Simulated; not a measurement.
# Ni2Hg2, r2SCAN: a self-consistent calculation at fixed positions

Program: an electronic-structure code (development build), plane waves with its own PAW datasets. The cell is a slab in vacuum. It was generated, and needn't be a real material.

## Input

Lengths are in Å, energies in eV and positions fractional. Keys for the starting density, mixing and convergence are left out.

```yaml
crystal:
  lattice:
    - [3.188174, 0.0, 0.0]
    - [0.044709, 4.191662, 0.0]
    - [0.0, 0.0, 15.228766]
  atoms:
    - { symbol: Ni, position: [0.475409, 0.523287, 0.21691], spin: 2.0 }
    - { symbol: Ni, position: [0.469296, 0.039248, 0.064861], spin: 2.0 }
    - { symbol: Hg, position: [0.975042, 0.960353, 0.201882], spin: 0.0 }
    - { symbol: Hg, position: [0.024611, 0.503637, 0.072337], spin: 0.0 }
kpoints:
  mp_grid: { grid: [6, 4, 1], shift: [0.5, 0.0, 0.0] }
magnetization:
  spin_polarized: true
scf:
  occupations: { method: fermi_dirac }
hamiltonian:
  pseudopotentials: { kind: paw }
  xc: r2scan
basis:
  ecutwfc: 500
```

## Result

- Free energy: -39342.7189 eV per cell, -9835.6797 eV per atom (its zero depends on the PAW datasets)
- Energy extrapolated to zero smearing: -39342.6626 eV per cell
- Valence electrons: 76
- k-points at the start of the run: 12
- Spin: collinear, with every site's spin moment under 0.01 μB

Electrons near each atom are the smooth valence density's integral over a sphere (radii in Å: Ni 1.38, Hg 1.40). The spheres may overlap, only waves up to 11 Å⁻¹ are summed, and the values aren't ionic charges.

| Atom | Electrons |
|---|---|
| Ni 1 | 17.55 |
| Ni 2 | 17.56 |
| Hg 3 | 18.82 |
| Hg 4 | 18.79 |

Long-wave Fourier components of the smooth valence density, as its integral over the cell times exp(-iG·r), in electrons:

| h k l | d, Å | Re | Im |
|---|---|---|---|
| 0 0 1 | 15.229 | 43.4 | -51.7 |
| 0 0 2 | 7.614 | -7.75 | -44.4 |
| 0 0 3 | 5.076 | -13.7 | -8.16 |
| 0 1 0 | 4.192 | -0.77 | 2.67 |
| 0 1 1 | 4.041 | 5.63 | -0.06 |
| 0 1 -1 | 4.041 | -3.28 | -3.04 |
| 0 0 4 | 3.807 | 10.7 | -4.36 |
| 0 1 2 | 3.672 | 3.37 | -8.32 |
| 0 1 -2 | 3.672 | 2.35 | -6.14 |
| 0 1 3 | 3.232 | -6.69 | -8.23 |
| 0 1 -3 | 3.232 | 6.68 | -1.59 |
| 1 0 0 | 3.188 | -1.68 | -4.84 |
| 1 0 1 | 3.120 | -2.22 | -3.01 |
| 1 0 -1 | 3.120 | 2.00 | -5.18 |

This state isn't known to be the ground state.
